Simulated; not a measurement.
# ThCl6Cs2, PBE: a self-consistent calculation at fixed positions

Program: an electronic-structure code (development build), plane waves with its own PAW datasets. The cell is strained, with displaced atoms. It was generated, and needn't be a real material.

## Input

Lengths are in Å, energies in eV and positions fractional. Keys for the starting density, mixing and convergence are left out.

```yaml
crystal:
  lattice:
    - [7.779128, 0.009838, -0.004632]
    - [-3.881044, 6.743807, -0.007328]
    - [-0.003673, -0.008831, 6.197369]
  atoms:
    - { symbol: Th, position: [0.026997, 0.999132, 0.994338] }
    - { symbol: Cl, position: [0.168857, 0.79636, 0.183047] }
    - { symbol: Cl, position: [0.192094, 0.370679, 0.281479] }
    - { symbol: Cl, position: [0.62267, 0.797396, 0.300098] }
    - { symbol: Cl, position: [0.803527, 0.145125, 0.742308] }
    - { symbol: Cl, position: [0.362943, 0.194694, 0.739826] }
    - { symbol: Cl, position: [0.804449, 0.642291, 0.738524] }
    - { symbol: Cs, position: [0.382896, 0.757834, 0.754293] }
    - { symbol: Cs, position: [0.669461, 0.356609, 0.279384] }
kpoints:
  mp_grid: { grid: [3, 3, 3], shift: [0.5, 0.5, 0.5] }
magnetization:
  spin_polarized: false
scf:
  occupations: { method: fermi_dirac }
  lower_state_search: "off"
hamiltonian:
  pseudopotentials: { kind: paw }
  xc: pbe
basis:
  ecutwfc: 420
```

## Result

- Free energy: -31069.6843 eV per cell, -3452.1871 eV per atom (its zero depends on the PAW datasets)
- Energy extrapolated to zero smearing: -31069.6843 eV per cell
- Valence electrons: 72
- k-points at the start of the run: 14
- Spin: not polarised

Electrons near each atom are the smooth valence density's integral over a sphere (radii in Å: Th 1.40, Cl 1.28, Cs 1.40). The spheres may overlap, only waves up to 11 Å⁻¹ are summed, and the values aren't ionic charges.

| Atom | Electrons |
|---|---|
| Th 1 | 8.33 |
| Cl 2 | 6.24 |
| Cl 3 | 6.14 |
| Cl 4 | 6.16 |
| Cl 5 | 6.18 |
| Cl 6 | 6.20 |
| Cl 7 | 6.17 |
| Cs 8 | 6.70 |
| Cs 9 | 6.68 |

Long-wave Fourier components of the smooth valence density, as its integral over the cell times exp(-iG·r), in electrons:

| h k l | d, Å | Re | Im |
|---|---|---|---|
| 0 1 0 | 6.749 | 6.36 | 3.04 |
| 1 0 0 | 6.747 | 1.19 | 0.11 |
| 1 -1 0 | 6.732 | 5.46 | -1.67 |
| 0 0 1 | 6.197 | 5.80 | 1.33 |
| 0 1 -1 | 4.571 | 6.99 | -3.83 |
| 1 0 -1 | 4.570 | 12.1 | -2.94 |
| 1 -1 1 | 4.561 | 5.77 | -4.14 |
| 1 -1 -1 | 4.559 | 2.09 | -3.46 |
| 1 0 1 | 4.559 | 5.59 | -6.12 |
| 0 1 1 | 4.558 | 9.31 | 8.68 |
| 1 1 0 | 3.899 | 4.51 | -3.07 |
| 1 -2 0 | 3.890 | 4.09 | 5.17 |
| 2 -1 0 | 3.890 | 5.32 | -1.69 |
| 0 2 0 | 3.374 | -12.0 | 2.14 |

This state isn't known to be the ground state.
